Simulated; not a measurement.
# NiMn3N, PBEsol with spin-orbit coupling: a self-consistent calculation at fixed positions

Program: an electronic-structure code (development build), plane waves with its own PAW datasets. The cell is strained, with displaced atoms. It was generated, and needn't be a real material.

## Input

Lengths are in Å, energies in eV and positions fractional. Keys for the starting density, mixing and convergence are left out.

```yaml
crystal:
  lattice:
    - [3.993955, 0.01724, 0.011895]
    - [0.01724, 3.997483, 0.033461]
    - [0.011895, 0.033461, 4.024213]
  atoms:
    - { symbol: Ni, position: [0.941254, 0.948268, 0.030155], spin: 2, spin_axis: [0.00296, 0.00831, 0.99996] }
    - { symbol: Mn, position: [0.968175, 0.518386, 0.503591], spin: -4.5, spin_axis: [0.00296, 0.00831, 0.99996] }
    - { symbol: Mn, position: [0.46534, 0.993792, 0.487301], spin: 4.5, spin_axis: [0.00296, 0.00831, 0.99996] }
    - { symbol: Mn, position: [0.443806, 0.461969, 0.955331], spin: -4.5, spin_axis: [0.00296, 0.00831, 0.99996] }
    - { symbol: "N", position: [0.454636, 0.504748, 0.472431] }
kpoints:
  mp_grid: { grid: [5, 5, 5], shift: [0.0, 0.5, 0.5] }
magnetization:
  noncollinear: true
  spin_orbit: true
scf:
  occupations: { method: fermi_dirac }
hamiltonian:
  pseudopotentials: { kind: paw_fr }
  xc: pbesol
basis:
  ecutwfc: 420
```

## Result

- Free energy: -17790.4970 eV per cell, -3558.0994 eV per atom (its zero depends on the PAW datasets)
- Energy extrapolated to zero smearing: -17790.4440 eV per cell
- Valence electrons: 68
- k-points at the start of the run: 125
- Spin: spinor wavefunctions
- Total spin moment of the cell: about (-0.2, 0.0, -0.3) μB

Electrons near each atom are the smooth valence density's integral over a sphere (radii in Å: Ni 1.38, Mn 1.40, N 1.02). The spheres may overlap, only waves up to 11 Å⁻¹ are summed, and the values aren't ionic charges. The spin moments are the program's own, under a smooth weight round each atom that overlaps its neighbours', so an atom can show some of a neighbour's spin and they needn't add up to the total.

| Atom | Electrons | Spin moment (x, y, z), μB |
|---|---|---|
| Ni 1 | 17.37 | -0.06, 0.00, -0.07 |
| Mn 2 | 14.67 | -2.29, -1.17, -1.28 |
| Mn 3 | 14.62 | 0.92, 2.34, -1.43 |
| Mn 4 | 14.56 | 1.20, -1.13, 2.44 |
| N 5 | 5.06 | -0.02, 0.01, -0.03 |

Long-wave Fourier components of the smooth valence density, as the integral over the cell of the density times exp(-iG·r), in electrons:

| h k l | d, Å | Re | Im |
|---|---|---|---|
| 0 0 1 | 4.024 | -1.33 | -0.92 |
| 0 1 0 | 3.997 | -1.05 | 4.03 |
| 1 0 0 | 3.994 | -0.73 | 0.04 |
| 0 1 1 | 2.860 | 7.60 | -5.34 |
| 1 0 1 | 2.843 | 7.55 | -0.99 |
| 1 1 0 | 2.837 | 1.89 | 11.5 |
| 1 0 -1 | 2.826 | 4.53 | 5.82 |
| 1 -1 0 | 2.813 | 6.79 | -2.16 |
| 0 1 -1 | 2.812 | 4.56 | 5.75 |
| 1 1 1 | 2.336 | 30.2 | 14.6 |
| 1 -1 -1 | 2.314 | 33.8 | 4.58 |
| 1 1 -1 | 2.302 | 29.8 | 13.8 |
| 1 -1 1 | 2.297 | 33.4 | 5.01 |
| 0 0 2 | 2.012 | 33.0 | 1.70 |

This state isn't known to be the ground state.
